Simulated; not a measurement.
# YbPt3, r2SCAN with spin-orbit coupling: a self-consistent calculation at fixed positions

Program: an electronic-structure code (development build), plane waves with its own PAW datasets. The cell is strained, with displaced atoms. It was generated, and needn't be a real material.

## Input

Lengths are in Å, energies in eV and positions fractional. Keys for the starting density, mixing and convergence are left out.

```yaml
crystal:
  lattice:
    - [4.018818, 0.035001, 0.012427]
    - [0.035001, 4.073296, -0.110847]
    - [0.012427, -0.110847, 4.022056]
  atoms:
    - { symbol: Yb, position: [0.065366, 0.997831, 0.054577], spin: 1, spin_axis: [-0.2554, -0.05378, -0.96534] }
    - { symbol: Pt, position: [0.970136, 0.445904, 0.604851] }
    - { symbol: Pt, position: [0.562651, 0.05496, 0.471622] }
    - { symbol: Pt, position: [0.473891, 0.495694, 0.962256] }
kpoints:
  mp_grid: { grid: [5, 5, 5], shift: [0.0, 0.5, 0.5] }
magnetization:
  noncollinear: true
  spin_orbit: true
scf:
  occupations: { method: cold, width: 0.0783 }
hamiltonian:
  pseudopotentials: { kind: paw_fr }
  xc: r2scan
basis:
  ecutwfc: 500
```

## Result

- Free energy: -51318.3422 eV per cell, -12829.5856 eV per atom (its zero depends on the PAW datasets)
- Energy extrapolated to zero smearing: -51318.3411 eV per cell
- Valence electrons: 78
- k-points at the start of the run: 125
- Spin: spinor wavefunctions
- Total spin moment of the cell: about (-0.1, 0.0, -0.6) μB

Electrons near each atom are the smooth valence density's integral over a sphere (radii in Å: Yb 1.40, Pt 1.40). The spheres may overlap, only waves up to 11 Å⁻¹ are summed, and the values aren't ionic charges. The spin moments are the program's own, under a smooth weight round each atom that overlaps its neighbours', so an atom can show some of a neighbour's spin and they needn't add up to the total.

| Atom | Electrons | Spin moment (x, y, z), μB |
|---|---|---|
| Yb 1 | 22.48 | -0.13, -0.03, -0.49 |
| Pt 2 | 17.48 | 0.00, 0.00, -0.03 |
| Pt 3 | 17.36 | 0.00, 0.00, -0.03 |
| Pt 4 | 17.35 | 0.00, 0.00, -0.03 |

Long-wave Fourier components of the smooth valence density, as the integral over the cell of the density times exp(-iG·r), in electrons:

| h k l | d, Å | Re | Im |
|---|---|---|---|
| 0 1 0 | 4.068 | 5.52 | -9.21 |
| 1 0 0 | 4.018 | 4.91 | -2.14 |
| 0 0 1 | 4.018 | 7.08 | 2.60 |
| 0 1 -1 | 2.940 | 1.26 | 22.2 |
| 1 1 0 | 2.884 | 8.20 | -2.42 |
| 1 0 1 | 2.851 | 2.94 | -12.4 |
| 1 -1 0 | 2.834 | 4.14 | -2.98 |
| 1 0 -1 | 2.831 | 7.32 | -13.7 |
| 0 1 1 | 2.783 | 4.63 | -9.21 |
| 1 1 -1 | 2.382 | 30.4 | -0.04 |
| 1 -1 1 | 2.364 | 31.5 | -11.5 |
| 1 1 1 | 2.306 | 32.0 | -11.1 |
| 1 -1 -1 | 2.270 | 35.5 | 0.17 |
| 0 2 0 | 2.034 | 28.6 | 0.55 |

A later search on this cell and these settings reached a lower state, so the state above isn't the ground state.
